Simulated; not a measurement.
# HoB2Co3, r2SCAN: a self-consistent calculation at fixed positions

Program: an electronic-structure code (development build), plane waves with its own PAW datasets. The cell is a known structure type with other elements put in, then strained and with its atoms displaced. It was generated, and needn't be a real material.

## Input

Lengths are in Å, energies in eV and positions fractional. Keys for the starting density, mixing and convergence are left out.

```yaml
crystal:
  lattice:
    - [5.000902, 0.034476, 0.101089]
    - [-2.470594, 4.211875, -0.029145]
    - [0.060557, 0.014802, 2.948922]
  atoms:
    - { symbol: Ho, position: [0.970705, 0.002505, 0.053926] }
    - { symbol: B, position: [0.314664, 0.640977, 0.02175] }
    - { symbol: B, position: [0.722315, 0.370549, 0.951643] }
    - { symbol: Co, position: [0.488564, 0.007211, 0.488855] }
    - { symbol: Co, position: [0.510104, 0.530565, 0.58243] }
    - { symbol: Co, position: [0.970037, 0.516869, 0.540449] }
kpoints:
  mp_grid: { grid: [4, 4, 6], shift: [0.0, 0.0, 0.5] }
magnetization:
  spin_polarized: false
scf:
  occupations: { method: fermi_dirac, width: 0.0182 }
  lower_state_search: standard
hamiltonian:
  pseudopotentials: { kind: paw }
  xc: r2scan
basis:
  ecutwfc: 500
```

## Result

- Free energy: -27035.5833 eV per cell, -4505.9306 eV per atom (its zero depends on the PAW datasets)
- Energy extrapolated to zero smearing: -27035.5709 eV per cell
- Valence electrons: 78
- k-points at the start of the run: 48
- Spin: not polarised

Electrons near each atom are the smooth valence density's integral over a sphere (radii in Å: Ho 1.40, B 1.15, Co 1.39). The spheres may overlap, only waves up to 11 Å⁻¹ are summed, and the values aren't ionic charges.

| Atom | Electrons |
|---|---|
| Ho 1 | 19.20 |
| B 2 | 3.20 |
| B 3 | 3.85 |
| Co 4 | 17.30 |
| Co 5 | 17.62 |
| Co 6 | 18.00 |

Long-wave Fourier components of the smooth valence density, as its integral over the cell times exp(-iG·r), in electrons:

| h k l | d, Å | Re | Im |
|---|---|---|---|
| 1 0 0 | 4.328 | 0.34 | 5.84 |
| 1 -1 0 | 4.277 | 0.04 | -0.60 |
| 0 1 0 | 4.229 | -0.46 | 3.50 |
| 0 0 1 | 2.947 | -20.2 | 4.37 |
| 2 -1 0 | 2.499 | 2.39 | -0.01 |
| 1 0 1 | 2.483 | 19.9 | -5.66 |
| 1 1 0 | 2.470 | 1.45 | -2.47 |
| 1 -1 1 | 2.461 | 22.8 | 5.19 |
| 1 -2 0 | 2.441 | 1.64 | 1.35 |
| 0 1 1 | 2.429 | 17.6 | -15.6 |
| 0 1 -1 | 2.407 | 19.7 | 10.4 |
| 1 -1 -1 | 2.393 | 20.1 | 5.63 |
| 1 0 -1 | 2.392 | 20.6 | 5.79 |
| 2 0 0 | 2.164 | 38.1 | 7.95 |

This state isn't known to be the ground state.
